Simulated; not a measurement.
# As2Mn2Ni2, r2SCAN: a self-consistent calculation at fixed positions

Program: an electronic-structure code (development build), plane waves with its own PAW datasets. The cell is a known structure type with other elements put in, then strained and with its atoms displaced. It was generated, and needn't be a real material.

## Input

Lengths are in Å, energies in eV and positions fractional. Keys for the starting density, mixing and convergence are left out.

```yaml
crystal:
  lattice:
    - [1.810851, 3.192835, 0.01788]
    - [-1.832479, 3.205321, 0.037306]
    - [-0.043008, 0.07054, 7.958037]
  atoms:
    - { symbol: As, position: [0.351676, 0.317983, 0.252234] }
    - { symbol: As, position: [0.661385, 0.689458, 0.766837] }
    - { symbol: Mn, position: [0.344044, 0.321784, 0.731744] }
    - { symbol: Mn, position: [0.639889, 0.68655, 0.249599] }
    - { symbol: Ni, position: [0.035075, 0.970771, 0.000103] }
    - { symbol: Ni, position: [0.985126, 0.013158, 0.491755] }
kpoints:
  mp_grid: { grid: [6, 6, 3], shift: [0.5, 0.5, 0.5] }
magnetization:
  spin_polarized: false
scf:
  occupations: { method: fermi_dirac }
  lower_state_search: "off"
hamiltonian:
  pseudopotentials: { kind: paw }
  xc: r2scan
basis:
  ecutwfc: 500
```

## Result

- Free energy: -29221.9598 eV per cell, -4870.3266 eV per atom (its zero depends on the PAW datasets)
- Energy extrapolated to zero smearing: -29221.8407 eV per cell
- Valence electrons: 96
- k-points at the start of the run: 54
- Spin: not polarised

Electrons near each atom are the smooth valence density's integral over a sphere (radii in Å: As 1.40, Mn 1.40, Ni 1.38). The spheres may overlap, only waves up to 11 Å⁻¹ are summed, and the values aren't ionic charges.

| Atom | Electrons |
|---|---|
| As 1 | 14.91 |
| As 2 | 14.85 |
| Mn 3 | 15.26 |
| Mn 4 | 15.38 |
| Ni 5 | 17.18 |
| Ni 6 | 17.21 |

Long-wave Fourier components of the smooth valence density, as the integral over the cell of the density times exp(-iG·r), in electrons:

| h k l | d, Å | Re | Im |
|---|---|---|---|
| 0 0 1 | 7.957 | -0.28 | -1.07 |
| 0 0 2 | 3.978 | -16.6 | 1.55 |
| 1 1 0 | 3.199 | 6.22 | 0.09 |
| 0 1 0 | 3.175 | 10.6 | 1.84 |
| 1 0 0 | 3.157 | 2.83 | -1.93 |
| 1 1 1 | 2.986 | -1.34 | -4.85 |
| 0 1 1 | 2.967 | 0.51 | 5.06 |
| 1 1 -1 | 2.950 | 1.38 | -0.44 |
| 1 0 -1 | 2.935 | -0.25 | -3.14 |
| 1 0 1 | 2.934 | 0.07 | -1.36 |
| 0 1 -1 | 2.931 | -0.52 | 6.47 |
| 0 0 3 | 2.652 | 0.81 | -1.02 |
| 1 1 2 | 2.514 | 45.9 | 0.46 |
| 0 1 2 | 2.503 | 35.5 | 2.23 |

This state isn't known to be the ground state. Spin polarisation was switched off, and a magnetic state may lie much lower.
